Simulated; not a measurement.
# SrSb2Si6, PBE: a self-consistent calculation at fixed positions

Program: an electronic-structure code (development build), plane waves with its own PAW datasets. The cell is a known structure type with other elements put in, at an estimated volume. It was generated, and needn't be a real material.

## Input

Lengths are in Å, energies in eV and positions fractional. Keys for the starting density, mixing and convergence are left out.

```yaml
crystal:
  lattice:
    - [3.058274, 5.297085, 0.0]
    - [-3.058274, 5.297085, 0.0]
    - [0.0, 0.0, 5.895095]
  atoms:
    - { symbol: Sr, position: [0.0, 0.0, 0.0] }
    - { symbol: Sb, position: [0.33333, 0.33334, 0.5] }
    - { symbol: Sb, position: [0.66667, 0.66666, 0.5] }
    - { symbol: Si, position: [0.6278, 0.3722, 0.2764] }
    - { symbol: Si, position: [0.0, 0.6278, 0.2764] }
    - { symbol: Si, position: [0.3722, 0.0, 0.2764] }
    - { symbol: Si, position: [0.0, 0.3722, 0.7236] }
    - { symbol: Si, position: [0.3722, 0.6278, 0.7236] }
    - { symbol: Si, position: [0.6278, 0.0, 0.7236] }
kpoints:
  mp_grid: { grid: [4, 4, 3], shift: [0.0, 0.0, 0.5] }
magnetization:
  spin_polarized: false
scf:
  occupations: { method: fermi_dirac }
  lower_state_search: "off"
hamiltonian:
  pseudopotentials: { kind: paw }
  xc: pbe
basis:
  ecutwfc: 420
```

## Result

- Free energy: -20312.0940 eV per cell, -2256.8993 eV per atom (its zero depends on the PAW datasets)
- Energy extrapolated to zero smearing: -20312.0089 eV per cell
- Valence electrons: 64
- k-points at the start of the run: 9
- Spin: not polarised

Electrons near each atom are the smooth valence density's integral over a sphere (radii in Å: Sr 1.40, Sb 1.40, Si 1.40). The spheres may overlap, only waves up to 11 Å⁻¹ are summed, and the values aren't ionic charges.

| Atom | Electrons |
|---|---|
| Sr 1 | 8.32 |
| Sb 2 | 14.10 |
| Sb 3 | 14.10 |
| Si 4 | 3.48 |
| Si 5 | 3.48 |
| Si 6 | 3.48 |
| Si 7 | 3.48 |
| Si 8 | 3.48 |
| Si 9 | 3.48 |

Long-wave Fourier components of the smooth valence density, as its integral over the cell times exp(-iG·r), in electrons:

| h k l | d, Å | Re | Im |
|---|---|---|---|
| 0 0 1 | 5.895 | -20.4 | 0.00 |
| 0 1 0 | 5.297 | -6.81 | 0.00 |
| 1 0 0 | 5.297 | -6.81 | 0.00 |
| 1 1 0 | 5.297 | -6.81 | 0.00 |
| 0 1 1 | 3.940 | 17.0 | 0.00 |
| 0 1 -1 | 3.940 | 17.0 | 0.00 |
| 1 0 1 | 3.940 | 17.0 | 0.00 |
| 1 0 -1 | 3.940 | 17.0 | 0.00 |
| 1 1 1 | 3.940 | 17.0 | 0.00 |
| 1 1 -1 | 3.940 | 17.0 | 0.00 |
| 1 2 0 | 3.058 | 19.6 | 0.00 |
| 1 -1 0 | 3.058 | 19.6 | 0.00 |
| 2 1 0 | 3.058 | 19.6 | 0.00 |
| 0 0 2 | 2.947 | 16.5 | 0.00 |

This state isn't known to be the ground state.
